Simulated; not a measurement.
# Au2I6Cs2, Hartree-Fock: a self-consistent calculation at fixed positions

Program: an electronic-structure code (development build), plane waves with its own PAW datasets. The cell is strained, with displaced atoms. It was generated, and needn't be a real material.

## Input

Lengths are in Å, energies in eV and positions fractional. Keys for the starting density, mixing and convergence are left out.

```yaml
crystal:
  lattice:
    - [0.182949, 8.252453, -0.056205]
    - [7.986654, 0.182949, -0.050918]
    - [4.121964, 4.258722, -6.111327]
  atoms:
    - { symbol: Au, position: [0.989841, 0.032286, 0.989735] }
    - { symbol: Au, position: [0.497109, 0.516877, 0.987128] }
    - { symbol: I, position: [0.223766, 0.213961, 0.984887] }
    - { symbol: I, position: [0.230966, 0.778942, 0.993005] }
    - { symbol: I, position: [0.747565, 0.798265, 0.997858] }
    - { symbol: I, position: [0.787312, 0.286075, 0.982876] }
    - { symbol: I, position: [0.705199, 0.70415, 0.57277] }
    - { symbol: I, position: [0.311327, 0.306086, 0.419217] }
    - { symbol: Cs, position: [0.765099, 0.271577, 0.487053] }
    - { symbol: Cs, position: [0.263286, 0.739371, 0.508026] }
kpoints:
  mp_grid: { grid: [2, 2, 2], shift: [0, 0, 0] }
magnetization:
  spin_polarized: false
scf:
  occupations: { method: fermi_dirac }
hamiltonian:
  pseudopotentials: { kind: paw }
  xc: hf
basis:
  ecutwfc: 420
```

## Result

The hybrid ran on the mesh above. Its free energy and density were then corrected to a 3×3×3 mesh, by adding the change that a PBE run showed between the two meshes.

- Free energy: -81956.9244 eV per cell, -8195.6924 eV per atom (its zero depends on the PAW datasets)
- Valence electrons: 158
- k-points at the start of the run: 8
- Spin: not polarised

Electrons near each atom are the smooth valence density's integral over a sphere (radii in Å: Au 1.40, I 1.40, Cs 1.40). The spheres may overlap, only waves up to 11 Å⁻¹ are summed, and the values aren't ionic charges.

| Atom | Electrons |
|---|---|
| Au 1 | 17.95 |
| Au 2 | 17.95 |
| I 3 | 15.20 |
| I 4 | 15.10 |
| I 5 | 15.12 |
| I 6 | 15.15 |
| I 7 | 15.21 |
| I 8 | 15.17 |
| Cs 9 | 6.65 |
| Cs 10 | 6.66 |

Long-wave Fourier components of the smooth valence density, as the integral over the cell of the density times exp(-iG·r), in electrons:

| h k l | d, Å | Re | Im |
|---|---|---|---|
| 1 0 1 | 6.859 | 4.05 | 1.18 |
| 1 0 0 | 6.775 | -2.38 | 1.19 |
| 0 1 1 | 6.701 | 4.73 | -1.69 |
| 0 1 0 | 6.628 | -4.00 | -1.35 |
| 0 0 1 | 6.057 | 52.6 | 5.37 |
| 1 1 1 | 5.868 | 50.2 | -9.80 |
| 1 -1 0 | 5.610 | 48.1 | 5.89 |
| 1 1 2 | 4.253 | 16.6 | -5.64 |
| 1 1 0 | 4.176 | 18.2 | -10.4 |
| 2 0 1 | 4.123 | 14.6 | -3.87 |
| 1 -1 1 | 4.117 | 14.6 | 6.16 |
| 1 -1 -1 | 4.115 | 15.5 | 3.94 |
| 0 2 1 | 3.990 | 16.8 | 0.57 |
| 1 0 2 | 3.646 | 19.0 | 1.14 |

This state isn't known to be the ground state.
